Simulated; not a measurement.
# Gd4H8, a composed functional: a self-consistent calculation at fixed positions

Program: an electronic-structure code (development build), plane waves with its own PAW datasets. The cell is a slab in vacuum. It was generated, and needn't be a real material.

## Input

Lengths are in Å, energies in eV and positions fractional. Keys for the starting density, mixing and convergence are left out.

```yaml
crystal:
  lattice:
    - [3.817637, 0.0, 0.0]
    - [1.920752, -3.354576, 0.0]
    - [0.0, 0.0, 28.53308056]
  atoms:
    - { symbol: Gd, position: [0.333757, 0.278828, 0.37496232] }
    - { symbol: Gd, position: [0.597453, 0.629033, 0.49182683] }
    - { symbol: Gd, position: [0.946352, 0.94474, 0.59307446] }
    - { symbol: Gd, position: [0.272826, 0.290574, 0.70210017] }
    - { symbol: H, position: [0.294229, 0.245221, 0.29789984] }
    - { symbol: H, position: [0.623078, 0.618152, 0.39871761] }
    - { symbol: H, position: [0.956638, 0.959446, 0.51306134] }
    - { symbol: H, position: [0.275422, 0.222717, 0.61499449] }
    - { symbol: H, position: [0.980515, 0.928496, 0.35288089] }
    - { symbol: H, position: [0.259475, 0.269377, 0.45346936] }
    - { symbol: H, position: [0.620814, 0.600763, 0.57262854] }
    - { symbol: H, position: [0.96535, 0.909973, 0.67792621] }
kpoints:
  mp_grid: { grid: [5, 5, 1], shift: [0.0, 0.5, 0.0] }
magnetization:
  spin_polarized: false
scf:
  occupations: { method: fermi_dirac, width: 0.1014 }
  lower_state_search: "off"
hamiltonian:
  pseudopotentials: { kind: paw }
  xc: { exchange: slater, correlation: lyp }
efield:
  axis: 3
  dipole_correction: true
basis:
  ecutwfc: 420
```

## Result

- Free energy: -36276.8316 eV per cell, -3023.0693 eV per atom (its zero depends on the PAW datasets)
- Energy extrapolated to zero smearing: -36275.0782 eV per cell
- Valence electrons: 80
- k-points at the start of the run: 13
- Spin: not polarised

Electrons near each atom are the smooth valence density's integral over a sphere (radii in Å: Gd 1.40, H 0.66). The spheres may overlap, only waves up to 11 Å⁻¹ are summed, and the values aren't ionic charges.

| Atom | Electrons |
|---|---|
| Gd 1 | 15.80 |
| Gd 2 | 15.80 |
| Gd 3 | 15.86 |
| Gd 4 | 15.81 |
| H 5 | 0.50 |
| H 6 | 0.63 |
| H 7 | 0.65 |
| H 8 | 0.63 |
| H 9 | 0.61 |
| H 10 | 0.61 |
| H 11 | 0.65 |
| H 12 | 0.63 |

Long-wave Fourier components of the smooth valence density, as the integral over the cell of the density times exp(-iG·r), in electrons:

| h k l | d, Å | Re | Im |
|---|---|---|---|
| 0 0 1 | 28.533 | -56.4 | 12.8 |
| 0 0 2 | 14.267 | 10.9 | -6.48 |
| 0 0 3 | 9.511 | 13.3 | -7.80 |
| 0 0 4 | 7.133 | -7.10 | 6.15 |
| 0 0 5 | 5.707 | -4.38 | 10.9 |
| 0 0 6 | 4.755 | 4.04 | -18.1 |
| 0 0 7 | 4.076 | -2.25 | 0.82 |
| 0 0 8 | 3.567 | 13.0 | 24.6 |
| 0 1 0 | 3.355 | -1.05 | -10.4 |
| 0 1 1 | 3.332 | 1.20 | 5.06 |
| 0 1 -1 | 3.332 | 0.28 | -5.41 |
| 1 1 0 | 3.323 | -8.77 | 7.83 |
| 1 0 0 | 3.313 | -5.07 | -11.4 |
| 1 1 1 | 3.301 | -3.32 | 0.28 |

This state isn't known to be the ground state. Spin polarisation was switched off, and a magnetic state may lie much lower.
